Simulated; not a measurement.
# Na4C2O6, a composed functional: a self-consistent calculation at fixed positions

Program: an electronic-structure code (development build), plane waves with its own PAW datasets. The cell is strained, with displaced atoms. It was generated, and needn't be a real material.

## Input

Lengths are in Å, energies in eV and positions fractional. Keys for the starting density, mixing and convergence are left out.

```yaml
crystal:
  lattice:
    - [4.538184, 2.732834, 0.005493]
    - [4.480598, -2.634914, -0.1078]
    - [1.269819, -0.115181, -5.954821]
  atoms:
    - { symbol: Na, position: [0.023682, 0.001819, 0.999495] }
    - { symbol: Na, position: [0.982911, 0.017282, 0.48366] }
    - { symbol: Na, position: [0.672091, 0.668677, 0.239692] }
    - { symbol: Na, position: [0.340345, 0.335571, 0.749405] }
    - { symbol: C, position: [0.65487, 0.678592, 0.733011] }
    - { symbol: C, position: [0.338581, 0.336352, 0.261423] }
    - { symbol: O, position: [0.409762, 0.813144, 0.72671] }
    - { symbol: O, position: [0.197073, 0.580266, 0.27696] }
    - { symbol: O, position: [0.613459, 0.23449, 0.28696] }
    - { symbol: O, position: [0.762576, 0.419161, 0.702763] }
    - { symbol: O, position: [0.783752, 0.780109, 0.844643] }
    - { symbol: O, position: [0.226106, 0.184999, 0.172787] }
kpoints:
  mp_grid: { grid: [4, 4, 3], shift: [0.0, 0.0, 0.5] }
magnetization:
  spin_polarized: false
scf:
  occupations: { method: fermi_dirac }
  lower_state_search: "off"
hamiltonian:
  pseudopotentials: { kind: paw }
  xc:
    exchange: { pbe: { weight: 1.0, kappa: 1.086, mu: 0.2099 } }
    correlation: pbe
basis:
  ecutwfc: 420
```

## Result

- Free energy: -9856.9193 eV per cell, -821.4099 eV per atom (its zero depends on the PAW datasets)
- Energy extrapolated to zero smearing: -9856.9193 eV per cell
- Valence electrons: 80
- k-points at the start of the run: 26
- Spin: not polarised

Electrons near each atom are the smooth valence density's integral over a sphere (radii in Å: Na 1.40, C 1.06, O 0.95). The spheres may overlap, only waves up to 11 Å⁻¹ are summed, and the values aren't ionic charges.

| Atom | Electrons |
|---|---|
| Na 1 | 8.39 |
| Na 2 | 8.41 |
| Na 3 | 8.27 |
| Na 4 | 8.22 |
| C 5 | 6.64 |
| C 6 | 6.16 |
| O 7 | 6.22 |
| O 8 | 6.22 |
| O 9 | 5.94 |
| O 10 | 6.07 |
| O 11 | 5.87 |
| O 12 | 5.81 |

Long-wave Fourier components of the smooth valence density, as its integral over the cell times exp(-iG·r), in electrons:

| h k l | d, Å | Re | Im |
|---|---|---|---|
| 0 0 1 | 5.936 | 1.11 | -1.17 |
| 1 0 0 | 4.642 | -0.11 | 0.88 |
| 0 1 0 | 4.519 | 1.33 | -0.80 |
| 1 1 0 | 4.398 | 2.54 | -2.06 |
| 1 1 1 | 3.978 | -0.22 | -2.47 |
| 0 1 1 | 3.886 | -1.87 | 2.42 |
| 1 0 1 | 3.805 | -1.70 | -4.90 |
| 1 0 -1 | 3.524 | 5.61 | 0.71 |
| 0 1 -1 | 3.361 | 7.48 | 2.48 |
| 1 1 -1 | 3.211 | -11.2 | -0.27 |
| 0 0 2 | 2.968 | -24.7 | 0.52 |
| 1 1 2 | 2.758 | 8.00 | 0.72 |
| 1 -1 0 | 2.682 | 24.7 | -1.97 |
| 0 1 2 | 2.671 | 19.4 | 1.24 |

This state isn't known to be the ground state.
